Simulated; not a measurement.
# F6Rb2Ca2, a composed functional: a self-consistent calculation at fixed positions

Program: an electronic-structure code (development build), plane waves with its own PAW datasets. The cell is a known structure type with other elements put in, at an estimated volume, with no exact symmetry. It was generated, and needn't be a real material.

## Input

Lengths are in Å, energies in eV and positions fractional. Keys for the starting density, mixing and convergence are left out.

```yaml
crystal:
  lattice:
    - [9.27226134, -0.16327522, -0.09411245]
    - [-0.0816371, 4.45524529, -0.05366522]
    - [-0.04705622, -0.05366522, 4.7005522]
  atoms:
    - { symbol: F, position: [0.000978, 0.479951, 0.515573] }
    - { symbol: F, position: [0.494888, 0.48961, 0.492844] }
    - { symbol: F, position: [0.248135, 0.987202, 0.527159] }
    - { symbol: F, position: [0.751385, 0.011059, 0.512885] }
    - { symbol: F, position: [0.254137, 0.512809, 0.006355] }
    - { symbol: F, position: [0.743233, 0.494015, 0.009578] }
    - { symbol: Rb, position: [0.004192, 0.00691, 0.011872] }
    - { symbol: Rb, position: [0.496058, 0.007402, 0.978323] }
    - { symbol: Ca, position: [0.247719, 0.506374, 0.509701] }
    - { symbol: Ca, position: [0.751984, 0.483646, 0.494111] }
kpoints:
  mp_grid: { grid: [2, 4, 4], shift: [0.0, 0.0, 0.0] }
magnetization:
  spin_polarized: false
scf:
  occupations: { method: fermi_dirac }
  lower_state_search: "off"
hamiltonian:
  pseudopotentials: { kind: paw }
  xc:
    exchange: { pbe: { weight: 1.0, kappa: 0.835, mu: 0.2714 } }
    correlation: lda
basis:
  ecutwfc: 420
```

## Result

- Free energy: -15336.5358 eV per cell, -1533.6536 eV per atom (its zero depends on the PAW datasets)
- Energy extrapolated to zero smearing: -15336.5358 eV per cell
- Valence electrons: 80
- k-points at the start of the run: 20
- Spin: not polarised

Electrons near each atom are the smooth valence density's integral over a sphere (radii in Å: F 0.96, Rb 1.40, Ca 1.40). The spheres may overlap, only waves up to 11 Å⁻¹ are summed, and the values aren't ionic charges.

| Atom | Electrons |
|---|---|
| F 1 | 6.72 |
| F 2 | 6.71 |
| F 3 | 6.74 |
| F 4 | 6.74 |
| F 5 | 6.71 |
| F 6 | 6.71 |
| Rb 7 | 7.44 |
| Rb 8 | 7.44 |
| Ca 9 | 8.57 |
| Ca 10 | 8.56 |

Long-wave Fourier components of the smooth valence density, as the integral over the cell of the density times exp(-iG·r), in electrons:

| h k l | d, Å | Re | Im |
|---|---|---|---|
| 1 0 0 | 9.266 | -0.12 | -0.68 |
| 0 0 1 | 4.699 | -15.3 | 1.90 |
| 2 0 0 | 4.633 | -15.4 | 0.04 |
| 0 1 0 | 4.452 | -15.3 | -1.88 |
| 1 0 -1 | 4.226 | -2.10 | 0.13 |
| 1 0 1 | 4.156 | 0.68 | -0.38 |
| 1 -1 0 | 4.071 | -2.23 | 0.36 |
| 1 1 0 | 3.957 | 3.04 | -0.38 |
| 2 0 -1 | 3.334 | 9.81 | -0.03 |
| 0 1 -1 | 3.271 | 9.64 | -0.62 |
| 2 -1 0 | 3.270 | 9.64 | 1.34 |
| 2 0 1 | 3.265 | 9.54 | -0.89 |
| 0 1 1 | 3.194 | 9.32 | 3.12 |
| 2 1 0 | 3.154 | 9.22 | -1.57 |

This state isn't known to be the ground state.
